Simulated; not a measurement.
# CuCl2Ca2O2, r2SCAN: a self-consistent calculation at fixed positions

Program: an electronic-structure code (development build), plane waves with its own PAW datasets. The cell is disordered. It was generated, and needn't be a real material.

## Input

Lengths are in Å, energies in eV and positions fractional. Keys for the starting density, mixing and convergence are left out.

```yaml
crystal:
  lattice:
    - [4.483107, -0.174749, 0.24027]
    - [0.705955, 4.99472, -0.01247]
    - [-0.349913, -0.722494, 5.427255]
  atoms:
    - { symbol: Cu, position: [0.845422, 0.141345, 0.147434] }
    - { symbol: Cl, position: [0.515137, 0.561681, 0.395302] }
    - { symbol: Cl, position: [0.586215, 0.537098, 0.981237] }
    - { symbol: Ca, position: [0.064474, 0.699971, 0.75493] }
    - { symbol: Ca, position: [0.508514, 0.093873, 0.598751] }
    - { symbol: O, position: [0.189731, 0.432763, 0.113017] }
    - { symbol: O, position: [0.990726, 0.225378, 0.633116] }
kpoints:
  mp_grid: { grid: [4, 4, 4], shift: [0.0, 0.0, 0.0] }
magnetization:
  spin_polarized: false
scf:
  occupations: { method: fermi_dirac }
  lower_state_search: "off"
hamiltonian:
  pseudopotentials: { kind: paw }
  xc: r2scan
basis:
  ecutwfc: 500
```

## Result

- Free energy: -13578.3409 eV per cell, -1939.7630 eV per atom (its zero depends on the PAW datasets)
- Energy extrapolated to zero smearing: -13578.2745 eV per cell
- Valence electrons: 65
- k-points at the start of the run: 36
- Spin: not polarised

Electrons near each atom are the smooth valence density's integral over a sphere (radii in Å: Cu 1.40, Cl 1.28, Ca 1.40, O 0.95). The spheres may overlap, only waves up to 11 Å⁻¹ are summed, and the values aren't ionic charges.

| Atom | Electrons |
|---|---|
| Cu 1 | 18.12 |
| Cl 2 | 6.39 |
| Cl 3 | 6.38 |
| Ca 4 | 8.45 |
| Ca 5 | 8.52 |
| O 6 | 5.47 |
| O 7 | 5.56 |

Long-wave Fourier components of the smooth valence density, as the integral over the cell of the density times exp(-iG·r), in electrons:

| h k l | d, Å | Re | Im |
|---|---|---|---|
| 0 0 1 | 5.431 | 5.67 | -3.47 |
| 0 1 0 | 4.968 | 0.14 | -14.7 |
| 1 0 0 | 4.470 | 6.85 | 9.73 |
| 0 1 -1 | 3.956 | 7.03 | -1.40 |
| 1 1 0 | 3.504 | 15.2 | 4.84 |
| 1 0 1 | 3.466 | 17.7 | 5.20 |
| 1 0 -1 | 3.436 | -0.84 | 5.84 |
| 0 1 1 | 3.431 | -13.3 | -4.19 |
| 1 -1 0 | 3.167 | -5.19 | 16.2 |
| 1 1 -1 | 3.078 | 11.3 | 15.0 |
| 1 -1 1 | 2.859 | 18.4 | 4.66 |
| 1 1 1 | 2.827 | 7.17 | -9.50 |
| 0 0 2 | 2.715 | -3.28 | -22.6 |
| 1 -1 -1 | 2.627 | -14.4 | 12.3 |

This state isn't known to be the ground state.
